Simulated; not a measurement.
# S2TlNi2, r2SCAN with spin-orbit coupling: a self-consistent calculation at fixed positions

Program: an electronic-structure code (development build), plane waves with its own PAW datasets. The cell is a known structure type with other elements put in, at an estimated volume. It was generated, and needn't be a real material.

## Input

Lengths are in Å, energies in eV and positions fractional. Keys for the starting density, mixing and convergence are left out.

```yaml
crystal:
  lattice:
    - [0.0, 3.72743, 0.0]
    - [3.72743, 0.0, 0.0]
    - [1.863715, 1.863715, -6.454502]
  atoms:
    - { symbol: S, position: [0.3474, 0.3474, 0.3052] }
    - { symbol: S, position: [0.6526, 0.6526, 0.6948] }
    - { symbol: Tl, position: [0.0, 0.0, 0.0] }
    - { symbol: Ni, position: [0.75, 0.25, 0.5], spin: 2, spin_axis: [0.26732, 0.26732, -0.92579] }
    - { symbol: Ni, position: [0.25, 0.75, 0.5], spin: 2, spin_axis: [0.26732, 0.26732, -0.92579] }
kpoints:
  mp_grid: { grid: [5, 5, 3], shift: [0.5, 0.5, 0.0] }
magnetization:
  noncollinear: true
  spin_orbit: true
scf:
  occupations: { method: fermi_dirac }
hamiltonian:
  pseudopotentials: { kind: paw_fr }
  xc: r2scan
basis:
  ecutwfc: 500
```

## Result

- Free energy: -24926.1082 eV per cell, -4985.2216 eV per atom (its zero depends on the PAW datasets)
- Energy extrapolated to zero smearing: -24926.0305 eV per cell
- Valence electrons: 61
- k-points at the start of the run: 24
- Spin: spinor wavefunctions
- Total spin moment of the cell: about (0.5, 0.5, -1.7) μB

Electrons near each atom are the smooth valence density's integral over a sphere (radii in Å: S 1.32, Tl 1.40, Ni 1.38). The spheres may overlap, only waves up to 11 Å⁻¹ are summed, and the values aren't ionic charges. The spin moments are the program's own, under a smooth weight round each atom that overlaps its neighbours', so an atom can show some of a neighbour's spin and they needn't add up to the total.

| Atom | Electrons | Spin moment (x, y, z), μB |
|---|---|---|
| S 1 | 5.55 | 0.04, 0.04, -0.16 |
| S 2 | 5.55 | 0.04, 0.04, -0.16 |
| Tl 3 | 11.24 | 0.00, 0.00, -0.01 |
| Ni 4 | 18.07 | 0.19, 0.19, -0.65 |
| Ni 5 | 18.07 | 0.19, 0.19, -0.65 |

Long-wave Fourier components of the smooth valence density, as its integral over the cell times exp(-iG·r), in electrons:

| h k l | d, Å | Re | Im |
|---|---|---|---|
| 0 0 1 | 6.455 | -25.9 | 0.00 |
| 0 1 0 | 3.581 | 4.25 | 0.00 |
| 0 1 1 | 3.581 | 4.25 | 0.00 |
| 1 0 0 | 3.581 | 4.25 | 0.00 |
| 1 0 1 | 3.581 | 4.25 | 0.00 |
| 0 0 2 | 3.227 | 31.0 | 0.00 |
| 0 1 2 | 2.817 | 10.9 | 0.00 |
| 0 1 -1 | 2.817 | 10.9 | 0.00 |
| 1 0 2 | 2.817 | 10.9 | 0.00 |
| 1 0 -1 | 2.817 | 10.9 | 0.00 |
| 1 1 1 | 2.636 | -15.4 | 0.00 |
| 1 -1 0 | 2.636 | -15.4 | 0.00 |
| 1 1 0 | 2.440 | 28.5 | 0.00 |
| 1 1 2 | 2.440 | 28.5 | 0.00 |

This state isn't known to be the ground state.
